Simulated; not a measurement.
# Sc4Ge8Rh4, PBE: a self-consistent calculation at fixed positions

Program: an electronic-structure code (development build), plane waves with its own PAW datasets. The cell is a known structure type with other elements put in, then strained and with its atoms displaced. It was generated, and needn't be a real material.

## Input

Lengths are in Å, energies in eV and positions fractional. Keys for the starting density, mixing and convergence are left out.

```yaml
crystal:
  lattice:
    - [6.752216, -0.033277, -0.041984]
    - [-0.021287, 4.033913, -0.008856]
    - [-0.063503, -0.020941, 9.788469]
  atoms:
    - { symbol: Sc, position: [0.235981, 0.23193, 0.329403] }
    - { symbol: Sc, position: [0.268748, 0.728515, 0.798997] }
    - { symbol: Sc, position: [0.692008, 0.283686, 0.182922] }
    - { symbol: Sc, position: [0.761357, 0.722082, 0.700964] }
    - { symbol: Ge, position: [0.209079, 0.230745, 0.027773] }
    - { symbol: Ge, position: [0.286233, 0.687374, 0.514612] }
    - { symbol: Ge, position: [0.739518, 0.306987, 0.48343] }
    - { symbol: Ge, position: [0.779, 0.758939, 0.983521] }
    - { symbol: Rh, position: [0.566425, 0.299175, 0.889388] }
    - { symbol: Rh, position: [0.907433, 0.762784, 0.391855] }
    - { symbol: Rh, position: [0.10778, 0.292105, 0.595588] }
    - { symbol: Rh, position: [0.412005, 0.762064, 0.089673] }
    - { symbol: Ge, position: [0.939379, 0.209667, 0.863062] }
    - { symbol: Ge, position: [0.549546, 0.801827, 0.343135] }
    - { symbol: Ge, position: [0.437041, 0.230303, 0.645133] }
    - { symbol: Ge, position: [0.025152, 0.774944, 0.160816] }
kpoints:
  mp_grid: { grid: [3, 5, 2], shift: [0.5, 0.5, 0.0] }
magnetization:
  spin_polarized: false
scf:
  occupations: { method: fermi_dirac }
  lower_state_search: "off"
hamiltonian:
  pseudopotentials: { kind: paw }
  xc: pbe
basis:
  ecutwfc: 420
```

## Result

- Free energy: -68523.0079 eV per cell, -4282.6880 eV per atom (its zero depends on the PAW datasets)
- Energy extrapolated to zero smearing: -68522.9316 eV per cell
- Valence electrons: 224
- k-points at the start of the run: 16
- Spin: not polarised

Electrons near each atom are the smooth valence density's integral over a sphere (radii in Å: Sc 1.40, Ge 1.40, Rh 1.40). The spheres may overlap, only waves up to 11 Å⁻¹ are summed, and the values aren't ionic charges.

| Atom | Electrons |
|---|---|
| Sc 1 | 9.65 |
| Sc 2 | 9.61 |
| Sc 3 | 9.60 |
| Sc 4 | 9.60 |
| Ge 5 | 13.21 |
| Ge 6 | 13.59 |
| Ge 7 | 13.21 |
| Ge 8 | 13.29 |
| Rh 9 | 16.38 |
| Rh 10 | 16.45 |
| Rh 11 | 16.64 |
| Rh 12 | 16.40 |
| Ge 13 | 13.22 |
| Ge 14 | 13.23 |
| Ge 15 | 13.40 |
| Ge 16 | 13.23 |

Long-wave Fourier components of the smooth valence density, as its integral over the cell times exp(-iG·r), in electrons:

| h k l | d, Å | Re | Im |
|---|---|---|---|
| 0 0 1 | 9.788 | -0.43 | -0.99 |
| 1 0 0 | 6.752 | -3.02 | -1.36 |
| 1 0 -1 | 5.591 | -9.09 | 7.20 |
| 1 0 1 | 5.525 | -3.13 | 1.83 |
| 0 0 2 | 4.894 | 23.7 | 1.78 |
| 0 1 0 | 4.034 | -5.31 | 0.67 |
| 1 0 -2 | 3.987 | 30.9 | -4.98 |
| 1 0 2 | 3.939 | -25.5 | -1.90 |
| 0 1 -1 | 3.735 | -22.3 | 10.7 |
| 0 1 1 | 3.724 | 39.4 | -6.03 |
| 1 -1 0 | 3.478 | 9.04 | -2.53 |
| 1 1 0 | 3.447 | -3.46 | 0.30 |
| 2 0 0 | 3.376 | -10.4 | 4.89 |
| 1 -1 -1 | 3.280 | 13.0 | -4.11 |

This state isn't known to be the ground state.
